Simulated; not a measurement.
# Tm2, PBE0: a self-consistent calculation at fixed positions

Program: an electronic-structure code (development build), plane waves with its own PAW datasets. The cell is a known structure type with other elements put in, at an estimated volume. It was generated, and needn't be a real material.

## Input

Lengths are in Å, energies in eV and positions fractional. Keys for the starting density, mixing and convergence are left out.

```yaml
crystal:
  lattice:
    - [3.520466, 0.0, 0.0]
    - [-1.760233, 3.048815, 0.0]
    - [0.0, 0.0, 5.610297]
  atoms:
    - { symbol: Tm, position: [0.33333, 0.66667, 0.25] }
    - { symbol: Tm, position: [0.66666, 0.33333, 0.75] }
kpoints:
  mp_grid: { grid: [4, 4, 2], shift: [0, 0, 0] }
magnetization:
  spin_polarized: false
scf:
  occupations: { method: cold, width: 0.1254 }
hamiltonian:
  pseudopotentials: { kind: paw }
  xc: pbe0
basis:
  ecutwfc: 420
```

## Result

The hybrid ran on the mesh above. Its free energy and density were then corrected to a 6×6×3 mesh, by adding the change that a PBE run showed between the two meshes.

- Free energy: -25812.9656 eV per cell, -12906.4828 eV per atom (its zero depends on the PAW datasets)
- Valence electrons: 46
- Spin: not polarised

Electrons near each atom are the smooth valence density's integral over a sphere (radii in Å: Tm 1.40). The spheres may overlap, only waves up to 11 Å⁻¹ are summed, and the values aren't ionic charges.

| Atom | Electrons |
|---|---|
| Tm 1 | 20.85 |
| Tm 2 | 20.85 |

Long-wave Fourier components of the smooth valence density, as its integral over the cell times exp(-iG·r), in electrons:

| h k l | d, Å | Re | Im |
|---|---|---|---|
| 0 1 0 | 3.049 | -15.7 | 0.00 |
| 1 0 0 | 3.049 | -15.7 | 0.00 |
| 1 -1 0 | 3.049 | -15.7 | 0.00 |
| 0 0 2 | 2.805 | -30.0 | 0.00 |
| 0 1 1 | 2.679 | 25.4 | 0.00 |
| 0 1 -1 | 2.679 | -25.3 | 0.00 |
| 1 0 1 | 2.679 | -25.3 | 0.00 |
| 1 0 -1 | 2.679 | 25.4 | 0.00 |
| 1 -1 1 | 2.679 | 25.4 | 0.00 |
| 1 -1 -1 | 2.679 | -25.3 | 0.00 |
| 0 1 2 | 2.064 | 12.1 | 0.00 |
| 0 1 -2 | 2.064 | 12.1 | 0.00 |
| 1 0 2 | 2.064 | 12.1 | 0.00 |
| 1 0 -2 | 2.064 | 12.1 | 0.00 |

This state isn't known to be the ground state.
